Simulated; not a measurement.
# SeSn, PBE: a self-consistent calculation at fixed positions

Program: an electronic-structure code (development build), plane waves with its own PAW datasets. The cell is a known structure type with other elements put in, then strained and with its atoms displaced. It was generated, and needn't be a real material.

## Input

Lengths are in Å, energies in eV and positions fractional. Keys for the starting density, mixing and convergence are left out.

```yaml
crystal:
  lattice:
    - [0.019308, 2.758048, 2.744138]
    - [2.794215, 0.011562, 2.751884]
    - [2.803788, 2.775367, 0.001989]
  atoms:
    - { symbol: Se, position: [0.52314, 0.49023, 0.481574] }
    - { symbol: Sn, position: [0.018095, 0.99073, 0.9988] }
kpoints:
  mp_grid: { grid: [6, 6, 6], shift: [0.0, 0.0, 0.0] }
magnetization:
  spin_polarized: false
scf:
  occupations: { method: fermi_dirac }
  lower_state_search: "off"
hamiltonian:
  pseudopotentials: { kind: paw }
  xc: pbe
basis:
  ecutwfc: 420
```

## Result

- Free energy: -11493.4242 eV per cell, -5746.7121 eV per atom (its zero depends on the PAW datasets)
- Energy extrapolated to zero smearing: -11493.4229 eV per cell
- Valence electrons: 30
- k-points at the start of the run: 112
- Spin: not polarised

Electrons near each atom are the smooth valence density's integral over a sphere (radii in Å: Se 1.40, Sn 1.40). The spheres may overlap, only waves up to 11 Å⁻¹ are summed, and the values aren't ionic charges.

| Atom | Electrons |
|---|---|
| Se 1 | 15.21 |
| Sn 2 | 12.30 |

Long-wave Fourier components of the smooth valence density, as its integral over the cell times exp(-iG·r), in electrons:

| h k l | d, Å | Re | Im |
|---|---|---|---|
| 1 1 1 | 3.206 | -2.77 | -0.77 |
| 0 0 1 | 3.203 | -2.69 | -1.24 |
| 0 1 0 | 3.188 | -2.76 | -0.20 |
| 1 0 0 | 3.176 | -2.70 | 0.67 |
| 0 1 1 | 2.789 | 17.8 | 2.35 |
| 1 0 1 | 2.761 | 17.8 | -1.10 |
| 1 1 0 | 2.747 | 17.7 | -1.28 |
| 1 1 2 | 1.972 | 12.7 | 0.93 |
| 1 2 1 | 1.961 | 12.7 | 0.76 |
| 1 0 -1 | 1.954 | 12.3 | -2.57 |
| 1 -1 0 | 1.952 | 12.4 | -2.42 |
| 0 1 -1 | 1.949 | 12.6 | -0.16 |
| 2 1 1 | 1.945 | 12.5 | -1.66 |
| 1 2 2 | 1.684 | -2.27 | -1.26 |

This state isn't known to be the ground state.
